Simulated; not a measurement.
# GeCs2O6, PBE: a self-consistent calculation at fixed positions

Program: an electronic-structure code (development build), plane waves with its own PAW datasets. The cell is a known structure type with other elements put in, at an estimated volume. It was generated, and needn't be a real material.

## Input

Lengths are in Å, energies in eV and positions fractional. Keys for the starting density, mixing and convergence are left out.

```yaml
crystal:
  lattice:
    - [0.0, 4.291764, 4.291764]
    - [4.291764, 0.0, 4.291764]
    - [4.291764, 4.291764, 0.0]
  atoms:
    - { symbol: Ge, position: [0.0, 0.0, 0.0] }
    - { symbol: Cs, position: [0.25, 0.25, 0.25] }
    - { symbol: Cs, position: [0.75, 0.75, 0.75] }
    - { symbol: O, position: [0.8, 0.2, 0.2] }
    - { symbol: O, position: [0.2, 0.8, 0.2] }
    - { symbol: O, position: [0.2, 0.8, 0.8] }
    - { symbol: O, position: [0.8, 0.2, 0.8] }
    - { symbol: O, position: [0.2, 0.2, 0.8] }
    - { symbol: O, position: [0.8, 0.8, 0.2] }
kpoints:
  mp_grid: { grid: [4, 4, 4], shift: [0.0, 0.0, 0.0] }
magnetization:
  spin_polarized: false
scf:
  occupations: { method: tetrahedron }
  lower_state_search: "off"
hamiltonian:
  pseudopotentials: { kind: paw }
  xc: pbe
basis:
  ecutwfc: 420
```

## Result

- Free energy: -19026.9847 eV per cell, -2114.1094 eV per atom (its zero depends on the PAW datasets)
- Valence electrons: 68
- k-points at the start of the run: 8
- Spin: not polarised

Electrons near each atom are the smooth valence density's integral over a sphere (radii in Å: Ge 1.40, Cs 1.40, O 0.95). The spheres may overlap, only waves up to 11 Å⁻¹ are summed, and the values aren't ionic charges.

| Atom | Electrons |
|---|---|
| Ge 1 | 17.42 |
| Cs 2 | 6.78 |
| Cs 3 | 6.78 |
| O 4 | 5.52 |
| O 5 | 5.52 |
| O 6 | 5.52 |
| O 7 | 5.52 |
| O 8 | 5.52 |
| O 9 | 5.52 |

Long-wave Fourier components of the smooth valence density, as its integral over the cell times exp(-iG·r), in electrons:

| h k l | d, Å | Re | Im |
|---|---|---|---|
| 0 0 1 | 4.956 | 21.6 | 0.00 |
| 0 1 0 | 4.956 | 21.6 | 0.00 |
| 1 0 0 | 4.956 | 21.6 | 0.00 |
| 1 1 1 | 4.956 | 21.6 | 0.00 |
| 0 1 1 | 4.292 | 13.5 | 0.00 |
| 1 0 1 | 4.292 | 13.5 | 0.00 |
| 1 1 0 | 4.292 | 13.5 | 0.00 |
| 0 1 -1 | 3.035 | 10.4 | 0.00 |
| 1 0 -1 | 3.035 | 10.4 | 0.00 |
| 1 1 2 | 3.035 | 10.4 | 0.00 |
| 1 2 1 | 3.035 | 10.4 | 0.00 |
| 1 -1 0 | 3.035 | 10.4 | 0.00 |
| 2 1 1 | 3.035 | 10.4 | 0.00 |
| 0 1 2 | 2.588 | 7.36 | 0.00 |

This state isn't known to be the ground state.
